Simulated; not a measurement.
# CeGd, a composed functional: a self-consistent calculation at fixed positions

Program: an electronic-structure code (development build), plane waves with its own PAW datasets. The cell is a crystal's, with a point defect. It was generated, and needn't be a real material.

## Input

Lengths are in Å, energies in eV and positions fractional. Keys for the starting density, mixing and convergence are left out.

```yaml
crystal:
  lattice:
    - [3.935773, -0.004158, 0.024007]
    - [-0.004158, 3.898844, 0.020373]
    - [0.024007, 0.020373, 3.920423]
  atoms:
    - { symbol: Ce, position: [0.987612, 0.067856, 0.982871] }
    - { symbol: Gd, position: [0.456133, 0.515338, 0.514001] }
kpoints:
  mp_grid: { grid: [5, 5, 5], shift: [0.5, 0.5, 0.5] }
magnetization:
  spin_polarized: false
scf:
  occupations: { method: fermi_dirac }
  lower_state_search: standard
hamiltonian:
  pseudopotentials: { kind: paw }
  xc: { exchange: r2scan, correlation: pbe }
basis:
  ecutwfc: 500
```

## Result

- Free energy: -15925.3315 eV per cell, -7962.6657 eV per atom (its zero depends on the PAW datasets)
- Energy extrapolated to zero smearing: -15925.2267 eV per cell
- Valence electrons: 30
- k-points at the start of the run: 63
- Spin: not polarised

Electrons near each atom are the smooth valence density's integral over a sphere (radii in Å: Ce 1.40, Gd 1.40). The spheres may overlap, only waves up to 11 Å⁻¹ are summed, and the values aren't ionic charges.

| Atom | Electrons |
|---|---|
| Ce 1 | 9.42 |
| Gd 2 | 15.95 |

Long-wave Fourier components of the smooth valence density, as its integral over the cell times exp(-iG·r), in electrons:

| h k l | d, Å | Re | Im |
|---|---|---|---|
| 1 0 0 | 3.936 | -5.73 | -2.96 |
| 0 0 1 | 3.920 | -6.18 | 1.82 |
| 0 1 0 | 3.899 | -6.71 | -1.46 |
| 1 0 1 | 2.795 | 13.5 | 2.56 |
| 0 1 1 | 2.779 | 13.3 | -3.01 |
| 1 -1 0 | 2.773 | 12.5 | 5.41 |
| 1 1 0 | 2.767 | 13.2 | 0.41 |
| 1 0 -1 | 2.760 | 12.9 | 3.33 |
| 0 1 -1 | 2.750 | 12.9 | -2.02 |
| 1 1 1 | 2.278 | -5.53 | -1.33 |
| 1 -1 1 | 2.265 | -5.61 | -0.80 |
| 1 -1 -1 | 2.263 | -4.83 | -2.58 |
| 1 1 -1 | 2.244 | -5.41 | -3.11 |
| 2 0 0 | 1.968 | 7.00 | 3.65 |

This state isn't known to be the ground state.
